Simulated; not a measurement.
# S, r2SCAN: a self-consistent calculation at fixed positions

Program: an electronic-structure code (development build), plane waves with its own PAW datasets. The system is an isolated atom, molecule or cluster in a periodic box.

## Input

Lengths are in Å, energies in eV and positions fractional. Keys for the starting density, mixing and convergence are left out.

```yaml
crystal:
  lattice:
    - [9.050393, 0.0, 0.0]
    - [0.0, 8.505767, 0.0]
    - [0.0, 0.0, 9.013679]
  atoms:
    - { symbol: S, position: [0.5, 0.5, 0.5], spin: 2.0 }
kpoints:
  mp_grid: { grid: [1, 1, 1], shift: [0.0, 0.0, 0.0] }
magnetization:
  spin_polarized: true
scf:
  occupations: { method: fermi_dirac }
hamiltonian:
  pseudopotentials: { kind: paw }
  xc: r2scan
basis:
  ecutwfc: 500
```

## Result

- Free energy: -902.8617 eV per cell, -902.8617 eV per atom (its zero depends on the PAW datasets)
- Energy extrapolated to zero smearing: -902.8600 eV per cell
- Valence electrons: 6
- k-points at the start of the run: 1 (the crystal's symmetry wasn't imposed)
- Spin: collinear
- Total spin moment of the cell: about 2.0 μB

Electrons near each atom are the smooth valence density's integral over a sphere (radii in Å: S 1.32). The spheres may overlap, only waves up to 11 Å⁻¹ are summed, and the values aren't ionic charges. The spin moments are the program's own, from other spheres that don't overlap.

| Atom | Electrons | Spin moment, μB |
|---|---|---|
| S 1 | 4.71 | 2.00 |

Long-wave Fourier components of the smooth valence density, as its integral over the cell times exp(-iG·r), in electrons:

| h k l | d, Å | Re | Im |
|---|---|---|---|
| 1 0 0 | 9.050 | -5.42 | 0.00 |
| 0 0 1 | 9.014 | -5.42 | 0.00 |
| 0 1 0 | 8.506 | -5.37 | 0.00 |
| 1 0 1 | 6.387 | 4.99 | 0.00 |
| 1 0 -1 | 6.387 | 4.83 | 0.00 |
| 1 1 0 | 6.198 | 4.78 | 0.00 |
| 1 -1 0 | 6.198 | 4.93 | 0.00 |
| 0 1 1 | 6.186 | 4.93 | 0.00 |
| 0 1 -1 | 6.186 | 4.78 | 0.00 |
| 1 1 1 | 5.107 | -4.47 | 0.00 |
| 1 1 -1 | 5.107 | -4.19 | 0.00 |
| 1 -1 1 | 5.107 | -4.47 | 0.00 |
| 1 -1 -1 | 5.107 | -4.46 | 0.00 |
| 2 0 0 | 4.525 | 4.04 | 0.00 |

This state isn't known to be the ground state.
